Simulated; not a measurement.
# Sn8Ni8Co8, a composed functional: a self-consistent calculation at fixed positions

Program: an electronic-structure code (development build), plane waves with its own PAW datasets. The cell is disordered. It was generated, and needn't be a real material.

## Input

Lengths are in Å, energies in eV and positions fractional. Keys for the starting density, mixing and convergence are left out.

```yaml
crystal:
  lattice:
    - [5.546823, -0.34455, -1.250041]
    - [0.392634, 8.467545, -0.546944]
    - [0.626168, -0.131846, 6.685739]
  atoms:
    - { symbol: Sn, position: [0.183607, 0.916854, 0.686431] }
    - { symbol: Sn, position: [0.938179, 0.015291, 0.331989] }
    - { symbol: Sn, position: [0.298508, 0.695342, 0.023677] }
    - { symbol: Sn, position: [0.533355, 0.971481, 0.135535] }
    - { symbol: Sn, position: [0.944025, 0.652329, 0.745134] }
    - { symbol: Sn, position: [0.804086, 0.299548, 0.736554] }
    - { symbol: Sn, position: [0.697697, 0.781483, 0.383643] }
    - { symbol: Sn, position: [0.335891, 0.118101, 0.479843] }
    - { symbol: Ni, position: [0.895436, 0.670456, 0.104981] }
    - { symbol: Ni, position: [0.251273, 0.184954, 0.11628] }
    - { symbol: Ni, position: [0.55741, 0.778679, 0.709412] }
    - { symbol: Ni, position: [0.436956, 0.401817, 0.578247] }
    - { symbol: Ni, position: [0.051035, 0.327461, 0.471907] }
    - { symbol: Ni, position: [0.602027, 0.545645, 0.871166] }
    - { symbol: Ni, position: [0.100292, 0.438627, 0.171941] }
    - { symbol: Ni, position: [0.17773, 0.604065, 0.468827] }
    - { symbol: Co, position: [0.501535, 0.407075, 0.134394] }
    - { symbol: Co, position: [0.836725, 0.186543, 0.060678] }
    - { symbol: Co, position: [0.199321, 0.411675, 0.841164] }
    - { symbol: Co, position: [0.744296, 0.506008, 0.429748] }
    - { symbol: Co, position: [0.670646, 0.233304, 0.363697] }
    - { symbol: Co, position: [0.511207, 0.102271, 0.824725] }
    - { symbol: Co, position: [0.008165, 0.912235, 0.996914] }
    - { symbol: Co, position: [0.279494, 0.843333, 0.347396] }
kpoints:
  mp_grid: { grid: [3, 2, 3], shift: [0.0, 0.5, 0.5] }
magnetization:
  spin_polarized: false
scf:
  occupations: { method: fermi_dirac }
  lower_state_search: "off"
hamiltonian:
  pseudopotentials: { kind: paw }
  xc: { exchange: pbe, correlation: lda }
basis:
  ecutwfc: 420
```

## Result

- Free energy: -136828.4259 eV per cell, -5701.1844 eV per atom (its zero depends on the PAW datasets)
- Energy extrapolated to zero smearing: -136827.8920 eV per cell
- Valence electrons: 392
- k-points at the start of the run: 9
- Spin: not polarised

Electrons near each atom are the smooth valence density's integral over a sphere (radii in Å: Sn 1.40, Ni 1.38, Co 1.39). The spheres may overlap, only waves up to 11 Å⁻¹ are summed, and the values aren't ionic charges.

| Atom | Electrons |
|---|---|
| Sn 1 | 12.87 |
| Sn 2 | 13.15 |
| Sn 3 | 12.83 |
| Sn 4 | 12.96 |
| Sn 5 | 12.96 |
| Sn 6 | 12.75 |
| Sn 7 | 12.92 |
| Sn 8 | 13.08 |
| Ni 9 | 18.07 |
| Ni 10 | 17.93 |
| Ni 11 | 17.91 |
| Ni 12 | 18.17 |
| Ni 13 | 18.26 |
| Ni 14 | 18.20 |
| Ni 15 | 17.90 |
| Ni 16 | 17.86 |
| Co 17 | 16.84 |
| Co 18 | 17.10 |
| Co 19 | 16.96 |
| Co 20 | 17.08 |
| Co 21 | 17.41 |
| Co 22 | 17.02 |
| Co 23 | 17.07 |
| Co 24 | 17.48 |

Long-wave Fourier components of the smooth valence density, as its integral over the cell times exp(-iG·r), in electrons:

| h k l | d, Å | Re | Im |
|---|---|---|---|
| 0 1 0 | 8.467 | -33.7 | -14.1 |
| 0 0 1 | 6.641 | 2.96 | -23.6 |
| 1 0 0 | 5.650 | -2.44 | -12.9 |
| 0 1 -1 | 5.441 | 27.4 | 15.0 |
| 0 1 1 | 5.033 | -1.08 | -9.85 |
| 1 -1 0 | 4.725 | -6.88 | -14.4 |
| 1 1 0 | 4.676 | -4.97 | 3.84 |
| 1 0 -1 | 4.601 | 8.87 | 30.9 |
| 0 2 0 | 4.234 | -5.14 | 14.2 |
| 1 1 -1 | 4.124 | -5.88 | 21.8 |
| 1 0 1 | 4.057 | 6.07 | -20.6 |
| 1 -1 -1 | 3.967 | 18.2 | -6.43 |
| 1 -1 1 | 3.743 | 18.4 | 7.93 |
| 0 2 -1 | 3.707 | 7.71 | -25.7 |

This state isn't known to be the ground state.
